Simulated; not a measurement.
# Ba4Sb4Zn, HSE06: a self-consistent calculation at fixed positions

Program: an electronic-structure code (development build), plane waves with its own PAW datasets. The cell is a crystal's, with a point defect. It was generated, and needn't be a real material.

## Input

Lengths are in Å, energies in eV and positions fractional. Keys for the starting density, mixing and convergence are left out.

```yaml
crystal:
  lattice:
    - [-0.006718, 0.041195, 7.115372]
    - [7.324143, -3.631696, 3.52958]
    - [7.320776, 3.611877, -3.543223]
  atoms:
    - { symbol: Ba, position: [0.28539, 0.06201, 0.650584] }
    - { symbol: Ba, position: [0.68789, 0.966924, 0.320263] }
    - { symbol: Ba, position: [0.207101, 0.673916, 0.055488] }
    - { symbol: Ba, position: [0.791412, 0.324197, 0.900927] }
    - { symbol: Sb, position: [0.295125, 0.804951, 0.400464] }
    - { symbol: Sb, position: [0.687534, 0.174844, 0.622639] }
    - { symbol: Sb, position: [0.147681, 0.413598, 0.7765] }
    - { symbol: Sb, position: [0.782648, 0.591187, 0.194554] }
    - { symbol: Zn, position: [0.270184, 0.469804, 0.526313] }
kpoints:
  mp_grid: { grid: [2, 2, 2], shift: [0, 0, 0] }
magnetization:
  spin_polarized: false
scf:
  occupations: { method: gaussian, width: 0.187 }
hamiltonian:
  pseudopotentials: { kind: paw }
  xc: hse06
basis:
  ecutwfc: 420
```

## Result

The hybrid ran on the mesh above. Its free energy and density were then corrected to a 4×3×3 mesh, by adding the change that a PBE run showed between the two meshes.

- Free energy: -53098.7214 eV per cell, -5899.8579 eV per atom (its zero depends on the PAW datasets)
- Valence electrons: 112
- k-points at the start of the run: 8
- Spin: not polarised

Electrons near each atom are the smooth valence density's integral over a sphere (radii in Å: Ba 1.40, Sb 1.40, Zn 1.40). The spheres may overlap, only waves up to 11 Å⁻¹ are summed, and the values aren't ionic charges.

| Atom | Electrons |
|---|---|
| Ba 1 | 7.33 |
| Ba 2 | 7.31 |
| Ba 3 | 7.33 |
| Ba 4 | 7.37 |
| Sb 5 | 13.07 |
| Sb 6 | 13.21 |
| Sb 7 | 13.10 |
| Sb 8 | 13.04 |
| Zn 9 | 11.24 |

Long-wave Fourier components of the smooth valence density, as its integral over the cell times exp(-iG·r), in electrons:

| h k l | d, Å | Re | Im |
|---|---|---|---|
| 0 1 1 | 7.322 | 23.6 | 0.86 |
| 0 1 0 | 6.529 | -15.3 | -2.42 |
| 0 0 1 | 6.515 | -18.8 | 5.06 |
| 1 0 -1 | 6.404 | 2.00 | 9.94 |
| 1 1 0 | 6.395 | -0.34 | 8.84 |
| 1 0 0 | 5.120 | -0.10 | -8.75 |
| 1 1 -1 | 5.061 | 6.27 | -9.71 |
| 1 -1 -1 | 4.202 | 19.3 | -4.62 |
| 1 1 1 | 4.189 | -18.5 | -13.2 |
| 1 2 0 | 4.164 | 26.1 | -0.89 |
| 1 0 -2 | 4.162 | -17.5 | -18.4 |
| 0 2 1 | 4.060 | -12.6 | -3.30 |
| 0 1 2 | 4.050 | -8.60 | 7.20 |
| 1 -1 -2 | 4.029 | 4.60 | 11.2 |

This state isn't known to be the ground state.
